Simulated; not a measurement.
# FeF6Rb2Lu, r2SCAN: a self-consistent calculation at fixed positions

Program: an electronic-structure code (development build), plane waves with its own PAW datasets. The cell is a known structure type with other elements put in, at an estimated volume. It was generated, and needn't be a real material.

## Input

Lengths are in Å, energies in eV and positions fractional. Keys for the starting density, mixing and convergence are left out.

```yaml
crystal:
  lattice:
    - [0.0, 4.33644606, 4.33644606]
    - [4.33644606, 0.0, 4.33644606]
    - [4.33644606, 4.33644606, 0.0]
  atoms:
    - { symbol: Fe, position: [0.0, 0.0, 0.0] }
    - { symbol: F, position: [0.7843, 0.2157, 0.2157] }
    - { symbol: F, position: [0.2157, 0.7843, 0.2157] }
    - { symbol: F, position: [0.2157, 0.7843, 0.7843] }
    - { symbol: F, position: [0.7843, 0.2157, 0.7843] }
    - { symbol: F, position: [0.2157, 0.2157, 0.7843] }
    - { symbol: F, position: [0.7843, 0.7843, 0.2157] }
    - { symbol: Rb, position: [0.25, 0.25, 0.25] }
    - { symbol: Rb, position: [0.75, 0.75, 0.75] }
    - { symbol: Lu, position: [0.5, 0.5, 0.5] }
kpoints:
  mp_grid: { grid: [4, 4, 4], shift: [0.0, 0.0, 0.0] }
magnetization:
  spin_polarized: false
scf:
  occupations: { method: fermi_dirac }
  lower_state_search: "off"
hamiltonian:
  pseudopotentials: { kind: paw }
  xc: r2scan
basis:
  ecutwfc: 500
```

## Result

- Free energy: -30652.4526 eV per cell, -3065.2453 eV per atom (its zero depends on the PAW datasets)
- Energy extrapolated to zero smearing: -30652.3630 eV per cell
- Valence electrons: 101
- k-points at the start of the run: 8
- Spin: not polarised

Electrons near each atom are the smooth valence density's integral over a sphere (radii in Å: Fe 1.40, F 0.96, Rb 1.40, Lu 1.40). The spheres may overlap, only waves up to 11 Å⁻¹ are summed, and the values aren't ionic charges.

| Atom | Electrons |
|---|---|
| Fe 1 | 17.14 |
| F 2 | 6.75 |
| F 3 | 6.75 |
| F 4 | 6.75 |
| F 5 | 6.75 |
| F 6 | 6.75 |
| F 7 | 6.75 |
| Rb 8 | 7.48 |
| Rb 9 | 7.48 |
| Lu 10 | 22.60 |

Long-wave Fourier components of the smooth valence density, as its integral over the cell times exp(-iG·r), in electrons:

| h k l | d, Å | Re | Im |
|---|---|---|---|
| 0 0 1 | 5.007 | 1.16 | 0.00 |
| 0 1 0 | 5.007 | 1.16 | 0.00 |
| 1 0 0 | 5.007 | 1.16 | 0.00 |
| 1 1 1 | 5.007 | 1.16 | 0.00 |
| 0 1 1 | 4.336 | 35.3 | 0.00 |
| 1 0 1 | 4.336 | 35.3 | 0.00 |
| 1 1 0 | 4.336 | 35.3 | 0.00 |
| 0 1 -1 | 3.066 | 28.3 | 0.00 |
| 1 0 -1 | 3.066 | 28.3 | 0.00 |
| 1 1 2 | 3.066 | 28.3 | 0.00 |
| 1 -1 0 | 3.066 | 28.3 | 0.00 |
| 1 2 1 | 3.066 | 28.3 | 0.00 |
| 2 1 1 | 3.066 | 28.3 | 0.00 |
| 0 1 2 | 2.615 | -7.06 | 0.00 |

This state isn't known to be the ground state.
